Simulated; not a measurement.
# PLiS4Zn, a composed functional: a self-consistent calculation at fixed positions

Program: an electronic-structure code (development build), plane waves with its own PAW datasets. The cell is strained, with displaced atoms. It was generated, and needn't be a real material.

## Input

Lengths are in Å, energies in eV and positions fractional. Keys for the starting density, mixing and convergence are left out.

```yaml
crystal:
  lattice:
    - [0.048318, 5.656576, -0.013172]
    - [5.693843, 0.048318, -0.055184]
    - [2.913945, 2.862679, -4.312073]
  atoms:
    - { symbol: P, position: [0.749309, 0.257991, 0.495083] }
    - { symbol: Li, position: [0.527005, 0.509601, 0.980183] }
    - { symbol: S, position: [0.410556, 0.920716, 0.741165] }
    - { symbol: S, position: [0.10376, 0.177202, 0.240004] }
    - { symbol: S, position: [0.893864, 0.38545, 0.665309] }
    - { symbol: S, position: [0.642476, 0.581411, 0.268912] }
    - { symbol: Zn, position: [0.995061, 0.023441, 0.023577] }
kpoints:
  mp_grid: { grid: [4, 4, 4], shift: [0.0, 0.5, 0.0] }
magnetization:
  spin_polarized: false
scf:
  occupations: { method: fermi_dirac }
  lower_state_search: "off"
hamiltonian:
  pseudopotentials: { kind: paw }
  xc: { exchange: rpbe, correlation: vwn5 }
basis:
  ecutwfc: 420
```

## Result

- Free energy: -8034.4492 eV per cell, -1147.7785 eV per atom (its zero depends on the PAW datasets)
- Energy extrapolated to zero smearing: -8034.4492 eV per cell
- Valence electrons: 44
- k-points at the start of the run: 32
- Spin: not polarised

Electrons near each atom are the smooth valence density's integral over a sphere (radii in Å: P 1.39, Li 1.40, S 1.32, Zn 1.40). The spheres may overlap, only waves up to 11 Å⁻¹ are summed, and the values aren't ionic charges.

| Atom | Electrons |
|---|---|
| P 1 | 5.96 |
| Li 2 | 3.10 |
| S 3 | 5.60 |
| S 4 | 5.64 |
| S 5 | 5.68 |
| S 6 | 5.67 |
| Zn 7 | 11.41 |

Long-wave Fourier components of the smooth valence density, as the integral over the cell of the density times exp(-iG·r), in electrons:

| h k l | d, Å | Re | Im |
|---|---|---|---|
| 0 1 1 | 4.783 | 8.04 | 3.79 |
| 1 0 1 | 4.728 | 7.56 | -7.49 |
| 1 0 0 | 4.708 | 8.24 | 4.92 |
| 0 1 0 | 4.697 | 6.16 | -6.97 |
| 0 0 1 | 4.277 | 6.44 | -1.79 |
| 1 1 1 | 4.047 | 8.16 | -2.75 |
| 1 -1 0 | 3.979 | 8.27 | 1.53 |
| 1 1 2 | 2.965 | 10.5 | 6.02 |
| 1 -1 -1 | 2.929 | 12.3 | 11.9 |
| 1 1 0 | 2.915 | 9.88 | -11.3 |
| 1 -1 1 | 2.898 | 13.1 | -8.68 |
| 0 2 1 | 2.846 | 2.09 | -3.06 |
| 2 0 1 | 2.828 | 2.26 | -0.80 |
| 0 1 2 | 2.570 | 3.57 | -3.54 |

This state isn't known to be the ground state.
